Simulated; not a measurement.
# TbSi2Pd2SnB2O6Mg, r2SCAN: a self-consistent calculation at fixed positions

Program: an electronic-structure code (development build), plane waves with its own PAW datasets. The cell is a stack of two films. It was generated, and needn't be a real material.

## Input

Lengths are in Å, energies in eV and positions fractional. Keys for the starting density, mixing and convergence are left out.

```yaml
crystal:
  lattice:
    - [4.334913, 0.001904, -0.005022]
    - [2.165426, -4.605291, -0.011902]
    - [-0.010606, 0.018597, 9.112269]
  atoms:
    - { symbol: Tb, position: [0.945126, 0.002325, 0.295562] }
    - { symbol: Si, position: [0.400315, 0.05854, 0.030233] }
    - { symbol: Si, position: [0.61459, 0.659326, 0.125865] }
    - { symbol: Pd, position: [0.649164, 0.579781, 0.410724] }
    - { symbol: Pd, position: [0.223697, 0.432622, 0.191533] }
    - { symbol: Sn, position: [0.955061, 0.0355, 0.650827] }
    - { symbol: B, position: [0.608818, 0.710895, 0.802659] }
    - { symbol: B, position: [0.28685, 0.370193, 0.508332] }
    - { symbol: O, position: [0.357531, 0.991142, 0.766828] }
    - { symbol: O, position: [0.89354, 0.693044, 0.766806] }
    - { symbol: O, position: [0.602144, 0.445526, 0.765652] }
    - { symbol: O, position: [0.560736, 0.101188, 0.53236] }
    - { symbol: O, position: [0.00397, 0.380184, 0.538094] }
    - { symbol: O, position: [0.289578, 0.65258, 0.537176] }
    - { symbol: Mg, position: [0.296795, 0.372287, 0.898567] }
kpoints:
  mp_grid: { grid: [5, 4, 2], shift: [0.0, 0.0, 0.5] }
magnetization:
  spin_polarized: false
scf:
  occupations: { method: methfessel_paxton, width: 0.2973 }
  lower_state_search: standard
hamiltonian:
  pseudopotentials: { kind: paw }
  xc: r2scan
basis:
  ecutwfc: 500
```

## Result

- Free energy: -36888.7753 eV per cell, -2459.2517 eV per atom (its zero depends on the PAW datasets)
- Energy extrapolated to zero smearing: -36888.7694 eV per cell
- Valence electrons: 129
- k-points at the start of the run: 20
- Spin: not polarised

Electrons near each atom are the smooth valence density's integral over a sphere (radii in Å: Tb 1.40, Si 1.40, Pd 1.40, Sn 1.40, B 1.15, O 0.95, Mg 1.40). The spheres may overlap, only waves up to 11 Å⁻¹ are summed, and the values aren't ionic charges.

| Atom | Electrons |
|---|---|
| Tb 1 | 16.84 |
| Si 2 | 4.14 |
| Si 3 | 3.71 |
| Pd 4 | 18.12 |
| Pd 5 | 17.66 |
| Sn 6 | 12.65 |
| B 7 | 5.76 |
| B 8 | 5.67 |
| O 9 | 5.95 |
| O 10 | 6.07 |
| O 11 | 5.92 |
| O 12 | 5.96 |
| O 13 | 6.18 |
| O 14 | 5.97 |
| Mg 15 | 9.83 |

Long-wave Fourier components of the smooth valence density, as its integral over the cell times exp(-iG·r), in electrons:

| h k l | d, Å | Re | Im |
|---|---|---|---|
| 0 0 1 | 9.112 | -24.3 | -5.12 |
| 0 1 0 | 4.606 | -12.2 | -4.78 |
| 0 0 2 | 4.556 | -16.8 | 3.38 |
| 0 1 -1 | 4.118 | -3.47 | -13.4 |
| 0 1 1 | 4.104 | -3.75 | 1.13 |
| 1 0 0 | 3.924 | 5.09 | -4.08 |
| 1 1 0 | 3.921 | 4.91 | 7.07 |
| 1 1 -1 | 3.607 | -21.1 | 16.3 |
| 1 0 -1 | 3.604 | -3.07 | -10.5 |
| 1 0 1 | 3.603 | -6.40 | -24.6 |
| 1 1 1 | 3.597 | -10.4 | 9.04 |
| 0 1 -2 | 3.246 | -3.85 | 5.13 |
| 0 1 2 | 3.233 | -17.4 | -9.22 |
| 0 0 3 | 3.037 | -11.4 | 3.99 |

This state isn't known to be the ground state.
